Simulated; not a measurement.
# O6B2Ga2Na4, a composed functional: a self-consistent calculation at fixed positions

Program: an electronic-structure code (development build), plane waves with its own PAW datasets. The cell is a known structure type with other elements put in, then strained and with its atoms displaced. It was generated, and needn't be a real material.

## Input

Lengths are in Å, energies in eV and positions fractional. Keys for the starting density, mixing and convergence are left out.

```yaml
crystal:
  lattice:
    - [5.693051, 0.061685, -0.023591]
    - [0.05709, 5.291368, -0.071533]
    - [-0.021096, -0.069116, 5.03083]
  atoms:
    - { symbol: O, position: [0.242629, 0.953337, 0.644449] }
    - { symbol: O, position: [0.266017, 0.539054, 0.667496] }
    - { symbol: O, position: [0.762387, 0.031158, 0.378489] }
    - { symbol: O, position: [0.748252, 0.476978, 0.324669] }
    - { symbol: B, position: [0.228854, 0.735143, 0.781678] }
    - { symbol: B, position: [0.75651, 0.244438, 0.226129] }
    - { symbol: O, position: [0.226287, 0.737757, 0.076795] }
    - { symbol: O, position: [0.731379, 0.255488, 0.939841] }
    - { symbol: Ga, position: [0.738552, 0.759359, 0.891454] }
    - { symbol: Ga, position: [0.263503, 0.24101, 0.148809] }
    - { symbol: Na, position: [0.487771, 0.736964, 0.366003] }
    - { symbol: Na, position: [0.007244, 0.750886, 0.35842] }
    - { symbol: Na, position: [0.983516, 0.241129, 0.648827] }
    - { symbol: Na, position: [0.528359, 0.229212, 0.618098] }
kpoints:
  mp_grid: { grid: [3, 4, 4], shift: [0.0, 0.0, 0.0] }
magnetization:
  spin_polarized: false
scf:
  occupations: { method: fermi_dirac }
  lower_state_search: "off"
hamiltonian:
  pseudopotentials: { kind: paw }
  xc: { exchange: r2scan, correlation: pbesol }
basis:
  ecutwfc: 500
```

## Result

- Free energy: -17292.0833 eV per cell, -1235.1488 eV per atom (its zero depends on the PAW datasets)
- Energy extrapolated to zero smearing: -17292.0833 eV per cell
- Valence electrons: 104
- k-points at the start of the run: 26
- Spin: not polarised

Electrons near each atom are the smooth valence density's integral over a sphere (radii in Å: O 0.95, B 1.15, Ga 1.40, Na 1.40). The spheres may overlap, only waves up to 11 Å⁻¹ are summed, and the values aren't ionic charges.

| Atom | Electrons |
|---|---|
| O 1 | 5.95 |
| O 2 | 6.12 |
| O 3 | 5.96 |
| O 4 | 6.01 |
| B 5 | 6.07 |
| B 6 | 5.43 |
| O 7 | 5.84 |
| O 8 | 5.86 |
| Ga 9 | 11.55 |
| Ga 10 | 11.52 |
| Na 11 | 8.98 |
| Na 12 | 9.27 |
| Na 13 | 8.91 |
| Na 14 | 9.04 |

Long-wave Fourier components of the smooth valence density, as its integral over the cell times exp(-iG·r), in electrons:

| h k l | d, Å | Re | Im |
|---|---|---|---|
| 1 0 0 | 5.692 | -1.04 | 1.30 |
| 0 1 0 | 5.289 | 1.31 | 1.17 |
| 0 0 1 | 5.029 | -7.50 | -2.34 |
| 1 1 0 | 3.917 | 2.09 | 2.14 |
| 1 -1 0 | 3.834 | 0.31 | -0.79 |
| 1 0 -1 | 3.784 | 1.18 | 0.85 |
| 1 0 1 | 3.754 | -0.83 | 0.88 |
| 0 1 -1 | 3.695 | -7.34 | -0.43 |
| 0 1 1 | 3.596 | 2.98 | 3.19 |
| 1 1 -1 | 3.129 | -8.66 | -2.30 |
| 1 -1 1 | 3.070 | 2.87 | -4.16 |
| 1 1 1 | 3.053 | -8.44 | 2.22 |
| 1 -1 -1 | 3.028 | 11.3 | 2.04 |
| 2 0 0 | 2.846 | -20.3 | -1.77 |

This state isn't known to be the ground state.
